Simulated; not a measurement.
# Ba2Mn2As2F2, r2SCAN +U: a self-consistent calculation at fixed positions

Program: an electronic-structure code (development build), plane waves with its own PAW datasets. The cell is a slab in vacuum. It was generated, and needn't be a real material. It carries a charge of -2 e.

## Input

Lengths are in Å, energies in eV and positions fractional. Keys for the starting density, mixing and convergence are left out.

```yaml
crystal:
  lattice:
    - [9.546752, 0.0, 0.0]
    - [-0.168087, -4.362581, 0.0]
    - [0.0, 0.0, 12.318138]
  atoms:
    - { symbol: Ba, position: [0.335972, 0.26663, 0.081185], spin: 0.0 }
    - { symbol: Ba, position: [0.649933, 0.715476, 0.263452], spin: 0.0 }
    - { symbol: Mn, position: [0.003909, 0.717728, 0.076004], spin: 4.5 }
    - { symbol: Mn, position: [0.997172, 0.171258, 0.248867], spin: -4.5 }
    - { symbol: As, position: [0.141616, 0.669563, 0.249], spin: 0.0 }
    - { symbol: As, position: [0.855522, 0.233431, 0.093652], spin: 0.0 }
    - { symbol: F, position: [0.478553, 0.716863, 0.075703], spin: 0.0 }
    - { symbol: F, position: [0.523959, 0.228153, 0.245172], spin: 0.0 }
kpoints:
  mp_grid: { grid: [2, 4, 1], shift: [0.0, 0.0, 0.0] }
magnetization:
  spin_polarized: true
scf:
  occupations: { method: fermi_dirac }
hamiltonian:
  pseudopotentials: { kind: paw }
  xc: r2scan
  hubbard:
    projectors: all-electron-ortho-atomic
    sites: [{ species: Mn, l: d, u_eff: 1.36 }]
total_charge: -2
basis:
  ecutwfc: 500
```

## Result

- Free energy: -31087.7444 eV per cell, -3885.9680 eV per atom (its zero depends on the PAW datasets)
- Energy extrapolated to zero smearing: -31087.7126 eV per cell
- Valence electrons: 96
- k-points at the start of the run: 6
- Spin: collinear
- Total spin moment of the cell: about 0.1 μB

Electrons near each atom are the smooth valence density's integral over a sphere (radii in Å: Ba 1.40, Mn 1.40, As 1.40, F 0.96). The spheres may overlap, only waves up to 11 Å⁻¹ are summed, and the values aren't ionic charges. The spin moments are the program's own, from other spheres that don't overlap.

| Atom | Electrons | Spin moment, μB |
|---|---|---|
| Ba 1 | 7.38 | 0.02 |
| Ba 2 | 7.36 | -0.02 |
| Mn 3 | 14.01 | 4.23 |
| Mn 4 | 14.13 | -4.04 |
| As 5 | 14.20 | 0.00 |
| As 6 | 14.24 | 0.00 |
| F 7 | 6.73 | 0.00 |
| F 8 | 6.75 | 0.00 |

Long-wave Fourier components of the smooth valence density, as the integral over the cell of the density times exp(-iG·r), in electrons:

| h k l | d, Å | Re | Im |
|---|---|---|---|
| 0 0 1 | 12.318 | 39.1 | -68.0 |
| 1 0 0 | 9.540 | 23.5 | -0.25 |
| 1 0 1 | 7.542 | 9.31 | -15.9 |
| 1 0 -1 | 7.542 | 11.4 | 19.1 |
| 0 0 2 | 6.159 | -20.2 | -34.9 |
| 1 0 2 | 5.174 | -2.89 | -5.90 |
| 1 0 -2 | 5.174 | -8.77 | 14.4 |
| 2 0 0 | 4.770 | 26.9 | -0.95 |
| 2 0 1 | 4.448 | 2.60 | -3.81 |
| 2 0 -1 | 4.448 | 21.3 | 35.2 |
| 0 1 0 | 4.363 | -3.56 | -0.40 |
| 0 1 1 | 4.112 | -4.75 | 2.48 |
| 0 1 -1 | 4.112 | -0.45 | -0.91 |
| 0 0 3 | 4.106 | 0.57 | 0.23 |

This state isn't known to be the ground state.
